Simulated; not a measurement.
# BaSm2CoO5, r2SCAN: a self-consistent calculation at fixed positions

Program: an electronic-structure code (development build), plane waves with its own PAW datasets. The cell is strained, with displaced atoms. It was generated, and needn't be a real material.

## Input

Lengths are in Å, energies in eV and positions fractional. Keys for the starting density, mixing and convergence are left out.

```yaml
crystal:
  lattice:
    - [0.0253, 5.960873, 0.021895]
    - [3.840839, 0.016235, -0.036084]
    - [1.988811, 2.96685, -5.829159]
  atoms:
    - { symbol: Ba, position: [0.007805, 0.998119, 0.99319] }
    - { symbol: Sm, position: [0.706032, 0.198198, 0.585627] }
    - { symbol: Sm, position: [0.302989, 0.808427, 0.402178] }
    - { symbol: Co, position: [0.50422, 0.496669, 0.004009] }
    - { symbol: O, position: [0.493704, 0.997858, 0.003691] }
    - { symbol: O, position: [0.116134, 0.369761, 0.286881] }
    - { symbol: O, position: [0.601926, 0.338865, 0.295797] }
    - { symbol: O, position: [0.890181, 0.650859, 0.704333] }
    - { symbol: O, position: [0.409868, 0.660435, 0.701149] }
kpoints:
  mp_grid: { grid: [4, 5, 3], shift: [0.5, 0.0, 0.5] }
magnetization:
  spin_polarized: false
scf:
  occupations: { method: fermi_dirac, width: 0.1207 }
  lower_state_search: standard
hamiltonian:
  pseudopotentials: { kind: paw }
  xc: r2scan
basis:
  ecutwfc: 500
```

## Result

- Free energy: -30456.8810 eV per cell, -3384.0979 eV per atom (its zero depends on the PAW datasets)
- Energy extrapolated to zero smearing: -30456.5691 eV per cell
- Valence electrons: 89
- k-points at the start of the run: 30
- Spin: not polarised

Electrons near each atom are the smooth valence density's integral over a sphere (radii in Å: Ba 1.40, Sm 1.40, Co 1.39, O 0.95). The spheres may overlap, only waves up to 11 Å⁻¹ are summed, and the values aren't ionic charges.

| Atom | Electrons |
|---|---|
| Ba 1 | 7.32 |
| Sm 2 | 13.76 |
| Sm 3 | 13.76 |
| Co 4 | 16.78 |
| O 5 | 5.77 |
| O 6 | 5.65 |
| O 7 | 5.67 |
| O 8 | 5.64 |
| O 9 | 5.65 |

Long-wave Fourier components of the smooth valence density, as its integral over the cell times exp(-iG·r), in electrons:

| h k l | d, Å | Re | Im |
|---|---|---|---|
| 0 0 1 | 5.821 | 0.06 | -1.15 |
| 1 0 0 | 5.322 | -22.3 | 0.23 |
| 1 0 1 | 5.290 | -21.3 | 0.26 |
| 0 1 1 | 3.668 | -11.8 | 0.47 |
| 0 1 0 | 3.627 | -8.80 | 0.12 |
| 1 0 -1 | 3.264 | 1.92 | -1.68 |
| 1 0 2 | 3.241 | 0.48 | 1.69 |
| 1 1 1 | 3.241 | -4.74 | -0.38 |
| 1 -1 0 | 3.216 | -6.81 | -0.81 |
| 2 0 1 | 2.980 | 19.4 | -0.53 |
| 0 0 2 | 2.911 | 11.6 | -0.61 |
| 1 1 2 | 2.846 | 24.9 | -0.29 |
| 1 -1 -1 | 2.839 | 24.9 | -2.02 |
| 1 1 0 | 2.817 | 23.2 | -0.60 |

This state isn't known to be the ground state.
